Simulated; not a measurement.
# SrZrO3, PBE: a self-consistent calculation at fixed positions

Program: an electronic-structure code (development build), plane waves with its own PAW datasets. The cell is strained, with displaced atoms. It was generated, and needn't be a real material.

## Input

Lengths are in Å, energies in eV and positions fractional. Keys for the starting density, mixing and convergence are left out.

```yaml
crystal:
  lattice:
    - [4.392452, 0.077337, -0.027368]
    - [0.077337, 4.051888, -0.075145]
    - [-0.027368, -0.075145, 3.913047]
  atoms:
    - { symbol: Sr, position: [0.992251, 0.035065, 0.978879] }
    - { symbol: Zr, position: [0.494369, 0.487173, 0.496952] }
    - { symbol: O, position: [0.531918, 0.48497, 0.005625] }
    - { symbol: O, position: [0.976364, 0.523599, 0.497005] }
    - { symbol: O, position: [0.520444, 0.999721, 0.501218] }
kpoints:
  mp_grid: { grid: [4, 5, 5], shift: [0.5, 0.5, 0.5] }
magnetization:
  spin_polarized: false
scf:
  occupations: { method: cold, width: 0.0108 }
  lower_state_search: "off"
hamiltonian:
  pseudopotentials: { kind: paw }
  xc: pbe
basis:
  ecutwfc: 420
```

## Result

- Free energy: -9438.4384 eV per cell, -1887.6877 eV per atom (its zero depends on the PAW datasets)
- Energy extrapolated to zero smearing: -9438.4384 eV per cell
- Valence electrons: 40
- k-points at the start of the run: 50
- Spin: not polarised

Electrons near each atom are the smooth valence density's integral over a sphere (radii in Å: Sr 1.40, Zr 1.40, O 0.95). The spheres may overlap, only waves up to 11 Å⁻¹ are summed, and the values aren't ionic charges.

| Atom | Electrons |
|---|---|
| Sr 1 | 8.00 |
| Zr 2 | 10.80 |
| O 3 | 5.83 |
| O 4 | 5.68 |
| O 5 | 5.78 |

Long-wave Fourier components of the smooth valence density, as the integral over the cell of the density times exp(-iG·r), in electrons:

| h k l | d, Å | Re | Im |
|---|---|---|---|
| 1 0 0 | 4.390 | -6.92 | 2.63 |
| 0 1 0 | 4.048 | -6.87 | -1.70 |
| 0 0 1 | 3.911 | -6.78 | 0.42 |
| 1 1 0 | 3.031 | 5.93 | -0.01 |
| 1 0 -1 | 2.938 | 5.81 | -0.67 |
| 1 -1 0 | 2.923 | 5.60 | -1.11 |
| 1 0 1 | 2.903 | 5.72 | 0.83 |
| 0 1 -1 | 2.867 | 5.21 | -2.53 |
| 0 1 1 | 2.761 | 5.13 | -0.61 |
| 1 1 -1 | 2.439 | 10.4 | -2.29 |
| 1 -1 1 | 2.363 | 9.53 | 0.82 |
| 1 1 1 | 2.355 | 10.1 | -1.68 |
| 1 -1 -1 | 2.321 | 9.67 | 0.31 |
| 2 0 0 | 2.195 | 16.6 | -0.67 |

This state isn't known to be the ground state.
